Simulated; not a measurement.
# Ni4Sb2Te4, PBE with spin-orbit coupling: a self-consistent calculation at fixed positions

Program: an electronic-structure code (development build), plane waves with its own PAW datasets. The cell matches entry 9010633 of the Crystallography Open Database, at 1.017 times its volume per atom.

## Input

Lengths are in Å, energies in eV and positions fractional. Keys for the starting density, mixing and convergence are left out.

```yaml
crystal:
  lattice:
    - [1.965294, 3.403986, 0.0]
    - [-1.965294, 3.403986, 0.0]
    - [0.0, 0.0, 15.768609]
  atoms:
    - { symbol: Ni, position: [0.0, 0.0, 0.1657] }
    - { symbol: Ni, position: [0.0, 0.0, 0.6657] }
    - { symbol: Ni, position: [0.0, 0.0, 0.3343] }
    - { symbol: Ni, position: [0.0, 0.0, 0.8343] }
    - { symbol: Sb, position: [0.33333, 0.33334, 0.25] }
    - { symbol: Sb, position: [0.66666, 0.66667, 0.75] }
    - { symbol: Te, position: [0.33333, 0.33334, 0.58704] }
    - { symbol: Te, position: [0.66666, 0.66667, 0.08704] }
    - { symbol: Te, position: [0.33333, 0.33334, 0.91296] }
    - { symbol: Te, position: [0.66667, 0.66667, 0.41296] }
kpoints:
  mp_grid: { grid: [5, 5, 2], shift: [0.0, 0.0, 0.0] }
magnetization:
  noncollinear: true
  spin_orbit: true
scf:
  occupations: { method: fermi_dirac, width: 0.0311 }
hamiltonian:
  pseudopotentials: { kind: paw_fr }
  xc: pbe
basis:
  ecutwfc: 420
```

## Result

- Free energy: -64267.2143 eV per cell, -6426.7214 eV per atom (its zero depends on the PAW datasets)
- Energy extrapolated to zero smearing: -64267.2058 eV per cell
- Valence electrons: 166
- k-points at the start of the run: 10
- Spin: spinor wavefunctions, with every site's spin moment under 0.01 μB

Electrons near each atom are the smooth valence density's integral over a sphere (radii in Å: Ni 1.38, Sb 1.40, Te 1.40). The spheres may overlap, only waves up to 11 Å⁻¹ are summed, and the values aren't ionic charges.

| Atom | Electrons |
|---|---|
| Ni 1 | 17.81 |
| Ni 2 | 17.81 |
| Ni 3 | 17.81 |
| Ni 4 | 17.81 |
| Sb 5 | 13.20 |
| Sb 6 | 13.20 |
| Te 7 | 14.11 |
| Te 8 | 14.11 |
| Te 9 | 14.11 |
| Te 10 | 14.11 |

Long-wave Fourier components of the smooth valence density, as its integral over the cell times exp(-iG·r), in electrons:

| h k l | d, Å | Re | Im |
|---|---|---|---|
| 0 0 2 | 7.884 | -34.1 | 0.00 |
| 0 0 4 | 3.942 | -36.6 | 0.00 |
| 1 0 0 | 3.404 | 27.2 | 0.00 |
| 0 1 0 | 3.404 | 27.2 | 0.00 |
| 1 1 0 | 3.404 | 27.2 | 0.00 |
| 1 0 1 | 3.327 | 1.76 | 0.00 |
| 1 0 -1 | 3.327 | -1.76 | 0.00 |
| 0 1 1 | 3.327 | 1.76 | 0.00 |
| 0 1 -1 | 3.327 | -1.76 | 0.00 |
| 1 1 1 | 3.327 | -1.76 | 0.00 |
| 1 1 -1 | 3.327 | 1.76 | 0.00 |
| 1 0 2 | 3.125 | -26.9 | 0.00 |
| 1 0 -2 | 3.125 | -26.9 | 0.00 |
| 0 1 2 | 3.125 | -26.9 | 0.00 |

This state isn't known to be the ground state.
